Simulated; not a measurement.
# MnSe2, a composed functional: a self-consistent calculation at fixed positions

Program: an electronic-structure code (development build), plane waves with its own PAW datasets. The cell is a known structure type with other elements put in, at an estimated volume. It was generated, and needn't be a real material.

## Input

Lengths are in Å, energies in eV and positions fractional. Keys for the starting density, mixing and convergence are left out.

```yaml
crystal:
  lattice:
    - [3.54518822, 0.0, 0.0]
    - [-1.77259361, 3.0702257, 0.0]
    - [0.0, 0.0, 6.01568199]
  atoms:
    - { symbol: Mn, position: [0.0, 0.0, 0.0] }
    - { symbol: Se, position: [0.3333, 0.6667, 0.25] }
    - { symbol: Se, position: [0.6667, 0.3333, 0.75] }
kpoints:
  mp_grid: { grid: [6, 6, 3], shift: [0.0, 0.0, 0.5] }
magnetization:
  spin_polarized: false
scf:
  occupations: { method: gaussian, width: 0.0252 }
  lower_state_search: "off"
hamiltonian:
  pseudopotentials: { kind: paw }
  xc: { exchange: r2scan, correlation: pbe }
basis:
  ecutwfc: 500
```

## Result

- Free energy: -14858.4806 eV per cell, -4952.8269 eV per atom (its zero depends on the PAW datasets)
- Energy extrapolated to zero smearing: -14858.4795 eV per cell
- Valence electrons: 47
- k-points at the start of the run: 34
- Spin: not polarised

Electrons near each atom are the smooth valence density's integral over a sphere (radii in Å: Mn 1.40, Se 1.40). The spheres may overlap, only waves up to 11 Å⁻¹ are summed, and the values aren't ionic charges.

| Atom | Electrons |
|---|---|
| Mn 1 | 14.42 |
| Se 2 | 14.94 |
| Se 3 | 14.94 |

Long-wave Fourier components of the smooth valence density, as the integral over the cell of the density times exp(-iG·r), in electrons:

| h k l | d, Å | Re | Im |
|---|---|---|---|
| 0 0 1 | 6.016 | 13.4 | 0.00 |
| 0 1 0 | 3.070 | -0.51 | 0.00 |
| 1 0 0 | 3.070 | -0.51 | 0.00 |
| 1 -1 0 | 3.070 | -0.52 | 0.00 |
| 0 0 2 | 3.008 | -11.3 | 0.00 |
| 1 0 1 | 2.735 | -7.92 | 0.00 |
| 1 0 -1 | 2.735 | 27.3 | 0.00 |
| 0 1 1 | 2.735 | 27.3 | 0.00 |
| 0 1 -1 | 2.735 | -7.92 | 0.00 |
| 1 -1 1 | 2.735 | 27.3 | 0.00 |
| 1 -1 -1 | 2.735 | -7.92 | 0.00 |
| 0 1 2 | 2.149 | 16.2 | 0.00 |
| 0 1 -2 | 2.149 | 16.3 | 0.00 |
| 1 0 2 | 2.149 | 16.3 | 0.00 |

This state isn't known to be the ground state. Spin polarisation was switched off, and a magnetic state may lie much lower.
